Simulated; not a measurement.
# Eu2Lu2Cu2Te6, PBE: a self-consistent calculation at fixed positions

Program: an electronic-structure code (development build), plane waves with its own PAW datasets. The cell is strained, with displaced atoms. It was generated, and needn't be a real material.

## Input

Lengths are in Å, energies in eV and positions fractional. Keys for the starting density, mixing and convergence are left out.

```yaml
crystal:
  lattice:
    - [4.300509, -0.031628, 0.067444]
    - [2.202876, -7.22578, -0.010063]
    - [-0.174628, -0.068139, -11.025837]
  atoms:
    - { symbol: Eu, position: [0.698146, 0.504485, 0.734637] }
    - { symbol: Eu, position: [0.272872, 0.490177, 0.250438] }
    - { symbol: Lu, position: [0.97861, 0.999842, 0.992817] }
    - { symbol: Lu, position: [0.990186, 0.960006, 0.512056] }
    - { symbol: Cu, position: [0.419011, 0.065417, 0.766777] }
    - { symbol: Cu, position: [0.54427, 0.968259, 0.247098] }
    - { symbol: Te, position: [0.091628, 0.837749, 0.76561] }
    - { symbol: Te, position: [0.897098, 0.160083, 0.239802] }
    - { symbol: Te, position: [0.338601, 0.32063, 0.941516] }
    - { symbol: Te, position: [0.641045, 0.714283, 0.423047] }
    - { symbol: Te, position: [0.673593, 0.729595, 0.07327] }
    - { symbol: Te, position: [0.36004, 0.288095, 0.566538] }
kpoints:
  mp_grid: { grid: [5, 3, 2], shift: [0.5, 0.0, 0.0] }
magnetization:
  spin_polarized: false
scf:
  occupations: { method: fermi_dirac, width: 0.0149 }
  lower_state_search: "off"
hamiltonian:
  pseudopotentials: { kind: paw }
  xc: pbe
basis:
  ecutwfc: 420
```

## Result

- Free energy: -102125.5857 eV per cell, -8510.4655 eV per atom (its zero depends on the PAW datasets)
- Energy extrapolated to zero smearing: -102125.5535 eV per cell
- Valence electrons: 218
- k-points at the start of the run: 16
- Spin: not polarised

Electrons near each atom are the smooth valence density's integral over a sphere (radii in Å: Eu 1.40, Lu 1.40, Cu 1.40, Te 1.40). The spheres may overlap, only waves up to 11 Å⁻¹ are summed, and the values aren't ionic charges.

| Atom | Electrons |
|---|---|
| Eu 1 | 14.73 |
| Eu 2 | 14.72 |
| Lu 3 | 22.84 |
| Lu 4 | 22.76 |
| Cu 5 | 18.43 |
| Cu 6 | 18.62 |
| Te 7 | 14.33 |
| Te 8 | 14.30 |
| Te 9 | 14.16 |
| Te 10 | 14.25 |
| Te 11 | 14.24 |
| Te 12 | 14.18 |

Long-wave Fourier components of the smooth valence density, as its integral over the cell times exp(-iG·r), in electrons:

| h k l | d, Å | Re | Im |
|---|---|---|---|
| 0 0 1 | 11.021 | 3.70 | 0.48 |
| 0 1 0 | 7.209 | 50.0 | 2.97 |
| 0 1 1 | 6.068 | 11.7 | -4.78 |
| 0 1 -1 | 5.998 | -3.81 | -4.81 |
| 0 0 2 | 5.511 | -10.3 | -0.62 |
| 0 1 2 | 4.405 | 9.80 | 8.50 |
| 0 1 -2 | 4.352 | 14.8 | 4.82 |
| 1 1 0 | 4.136 | 2.01 | 13.3 |
| 1 0 0 | 4.103 | -3.40 | 1.17 |
| 1 1 -1 | 3.907 | -3.30 | -6.38 |
| 1 0 -1 | 3.888 | -15.5 | -3.06 |
| 1 1 1 | 3.839 | 0.32 | 7.34 |
| 1 0 1 | 3.803 | 20.8 | 2.47 |
| 0 0 3 | 3.674 | -5.11 | 6.91 |

This state isn't known to be the ground state.
